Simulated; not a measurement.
# Nd2Al4Si4, PBE: a self-consistent calculation at fixed positions

Program: an electronic-structure code (development build), plane waves with its own PAW datasets. The cell is a known structure type with other elements put in, at an estimated volume. It was generated, and needn't be a real material.

## Input

Lengths are in Å, energies in eV and positions fractional. Keys for the starting density, mixing and convergence are left out.

```yaml
crystal:
  lattice:
    - [2.10036232, 3.63793576, 0.0]
    - [6.30108696, -3.63793576, 0.0]
    - [0.0, 0.0, 6.72095898]
  atoms:
    - { symbol: Nd, position: [0.0, 0.0, 0.0], spin: 3.0 }
    - { symbol: Nd, position: [0.5, 0.5, 0.0], spin: 3.0 }
    - { symbol: Al, position: [0.0, 0.3333, 0.6418], spin: 0.0 }
    - { symbol: Al, position: [0.5, 0.8333, 0.6418], spin: 0.0 }
    - { symbol: Al, position: [0.0, 0.6667, 0.3582], spin: 0.0 }
    - { symbol: Al, position: [0.5, 0.1667, 0.3582], spin: 0.0 }
    - { symbol: Si, position: [0.0, 0.3333, 0.2643], spin: 0.0 }
    - { symbol: Si, position: [0.5, 0.8333, 0.2643], spin: 0.0 }
    - { symbol: Si, position: [0.0, 0.6667, 0.7357], spin: 0.0 }
    - { symbol: Si, position: [0.5, 0.1667, 0.7357], spin: 0.0 }
kpoints:
  mp_grid: { grid: [4, 3, 3], shift: [0.0, 0.0, 0.0] }
magnetization:
  spin_polarized: true
scf:
  occupations: { method: fermi_dirac, width: 0.0235 }
hamiltonian:
  pseudopotentials: { kind: paw }
  xc: pbe
basis:
  ecutwfc: 420
```

## Result

- Free energy: -19359.0545 eV per cell, -1935.9054 eV per atom (its zero depends on the PAW datasets)
- Energy extrapolated to zero smearing: -19359.0460 eV per cell
- Valence electrons: 56
- k-points at the start of the run: 19 (the crystal's symmetry wasn't imposed)
- Spin: collinear
- Total spin moment of the cell: about 6.8 μB

Electrons near each atom are the smooth valence density's integral over a sphere (radii in Å: Nd 1.40, Al 1.40, Si 1.40). The spheres may overlap, only waves up to 11 Å⁻¹ are summed, and the values aren't ionic charges. The spin moments are the program's own, from other spheres that don't overlap.

| Atom | Electrons | Spin moment, μB |
|---|---|---|
| Nd 1 | 11.60 | 3.22 |
| Nd 2 | 11.60 | 3.22 |
| Al 3 | 2.19 | 0.00 |
| Al 4 | 2.19 | 0.00 |
| Al 5 | 2.19 | 0.00 |
| Al 6 | 2.19 | 0.00 |
| Si 7 | 3.53 | -0.02 |
| Si 8 | 3.53 | -0.02 |
| Si 9 | 3.53 | -0.02 |
| Si 10 | 3.53 | -0.02 |

Long-wave Fourier components of the smooth valence density, as its integral over the cell times exp(-iG·r), in electrons:

| h k l | d, Å | Re | Im |
|---|---|---|---|
| 0 0 1 | 6.721 | 16.9 | 0.00 |
| 1 -1 0 | 3.638 | 10.8 | 0.00 |
| 0 2 0 | 3.638 | 10.8 | 0.00 |
| 1 1 0 | 3.638 | 10.8 | 0.00 |
| 0 0 2 | 3.361 | 8.46 | 0.00 |
| 1 -1 1 | 3.199 | 18.1 | 0.00 |
| 1 -1 -1 | 3.199 | 12.3 | 0.00 |
| 0 2 1 | 3.199 | 18.1 | 0.00 |
| 0 2 -1 | 3.199 | 12.3 | 0.00 |
| 1 1 1 | 3.199 | 12.3 | 0.00 |
| 1 1 -1 | 3.199 | 18.1 | 0.00 |
| 1 -1 2 | 2.469 | 10.9 | 0.00 |
| 1 -1 -2 | 2.469 | 10.9 | 0.00 |
| 0 2 2 | 2.469 | 10.9 | 0.00 |

This state isn't known to be the ground state. An open f shell has many self-consistent states, and a run often ends in a higher one.
